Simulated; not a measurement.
# BeMo, a composed functional: a self-consistent calculation at fixed positions

Program: an electronic-structure code (development build), plane waves with its own PAW datasets. The cell is a known structure type with other elements put in, at an estimated volume. It was generated, and needn't be a real material.

## Input

Lengths are in Å, energies in eV and positions fractional. Keys for the starting density, mixing and convergence are left out.

```yaml
crystal:
  lattice:
    - [2.771579, 0.0, 0.0]
    - [0.0, 2.771579, 0.0]
    - [0.0, 0.0, 2.771579]
  atoms:
    - { symbol: Be, position: [0.0, 0.0, 0.0] }
    - { symbol: Mo, position: [0.5, 0.5, 0.5] }
kpoints:
  mp_grid: { grid: [6, 6, 6], shift: [0.0, 0.0, 0.0] }
magnetization:
  spin_polarized: false
scf:
  occupations: { method: fermi_dirac }
  lower_state_search: "off"
hamiltonian:
  pseudopotentials: { kind: paw }
  xc: { exchange: r2scan, correlation: pbe }
basis:
  ecutwfc: 500
```

## Result

- Free energy: -5059.6415 eV per cell, -2529.8207 eV per atom (its zero depends on the PAW datasets)
- Energy extrapolated to zero smearing: -5059.6201 eV per cell
- Valence electrons: 16
- k-points at the start of the run: 20
- Spin: not polarised

Electrons near each atom are the smooth valence density's integral over a sphere (radii in Å: Be 1.31, Mo 1.40). The spheres may overlap, only waves up to 11 Å⁻¹ are summed, and the values aren't ionic charges.

| Atom | Electrons |
|---|---|
| Be 1 | 2.83 |
| Mo 2 | 13.08 |

Long-wave Fourier components of the smooth valence density, as its integral over the cell times exp(-iG·r), in electrons:

| h k l | d, Å | Re | Im |
|---|---|---|---|
| 0 0 1 | 2.772 | -6.53 | 0.00 |
| 0 1 0 | 2.772 | -6.53 | 0.00 |
| 1 0 0 | 2.772 | -6.53 | 0.00 |
| 0 1 1 | 1.960 | 4.19 | 0.00 |
| 0 1 -1 | 1.960 | 4.19 | 0.00 |
| 1 0 1 | 1.960 | 4.19 | 0.00 |
| 1 0 -1 | 1.960 | 4.19 | 0.00 |
| 1 1 0 | 1.960 | 4.19 | 0.00 |
| 1 -1 0 | 1.960 | 4.19 | 0.00 |
| 1 1 1 | 1.600 | -2.74 | 0.00 |
| 1 1 -1 | 1.600 | -2.74 | 0.00 |
| 1 -1 1 | 1.600 | -2.74 | 0.00 |
| 1 -1 -1 | 1.600 | -2.74 | 0.00 |
| 0 0 2 | 1.386 | 1.74 | 0.00 |

This state isn't known to be the ground state.
